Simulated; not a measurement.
# Ga2LiAl2, r2SCAN0: a self-consistent calculation at fixed positions

Program: an electronic-structure code (development build), plane waves with its own PAW datasets. The cell is a known structure type with other elements put in, then strained and with its atoms displaced. It was generated, and needn't be a real material.

## Input

Lengths are in Å, energies in eV and positions fractional. Keys for the starting density, mixing and convergence are left out.

```yaml
crystal:
  lattice:
    - [0.005562, 4.016298, -0.008841]
    - [4.011852, 0.005562, -0.007276]
    - [2.018075, 2.022312, -5.17567]
  atoms:
    - { symbol: Ga, position: [0.404587, 0.438174, 0.209003] }
    - { symbol: Ga, position: [0.580395, 0.625624, 0.770215] }
    - { symbol: Li, position: [0.001274, 0.038664, 0.014262] }
    - { symbol: Al, position: [0.718034, 0.21889, 0.536122] }
    - { symbol: Al, position: [0.272204, 0.773387, 0.504362] }
kpoints:
  mp_grid: { grid: [3, 3, 2], shift: [0, 0, 0] }
magnetization:
  spin_polarized: false
scf:
  occupations: { method: fermi_dirac, width: 0.0603 }
hamiltonian:
  pseudopotentials: { kind: paw }
  xc: r2scan0
basis:
  ecutwfc: 500
```

## Result

The hybrid ran on the mesh above. Its free energy and density were then corrected to a 5×5×4 mesh, by adding the change that an r2SCAN run showed between the two meshes.

- Free energy: -8863.5709 eV per cell, -1772.7142 eV per atom (its zero depends on the PAW datasets)
- Valence electrons: 35
- k-points at the start of the run: 10
- Spin: not polarised

Electrons near each atom are the smooth valence density's integral over a sphere (radii in Å: Ga 1.40, Li 1.40, Al 1.40). The spheres may overlap, only waves up to 11 Å⁻¹ are summed, and the values aren't ionic charges.

| Atom | Electrons |
|---|---|
| Ga 1 | 12.34 |
| Ga 2 | 12.67 |
| Li 3 | 2.48 |
| Al 4 | 2.39 |
| Al 5 | 2.41 |

Long-wave Fourier components of the smooth valence density, as its integral over the cell times exp(-iG·r), in electrons:

| h k l | d, Å | Re | Im |
|---|---|---|---|
| 0 0 1 | 5.168 | 3.23 | 0.51 |
| 1 0 1 | 3.749 | -11.5 | -1.80 |
| 0 1 1 | 3.744 | -12.5 | 1.25 |
| 1 0 0 | 3.738 | -15.7 | -0.84 |
| 0 1 0 | 3.735 | -14.3 | 2.91 |
| 1 1 1 | 2.842 | 18.0 | -2.06 |
| 1 -1 0 | 2.834 | 18.0 | 4.76 |
| 1 0 2 | 2.621 | 11.5 | 1.45 |
| 0 1 2 | 2.618 | 11.0 | -1.41 |
| 1 0 -1 | 2.609 | 7.77 | 0.09 |
| 0 1 -1 | 2.609 | 7.86 | -2.00 |
| 0 0 2 | 2.584 | -13.3 | -2.43 |
| 1 1 2 | 2.496 | 0.94 | -0.70 |
| 1 -1 1 | 2.486 | 4.18 | 0.98 |

This state isn't known to be the ground state.
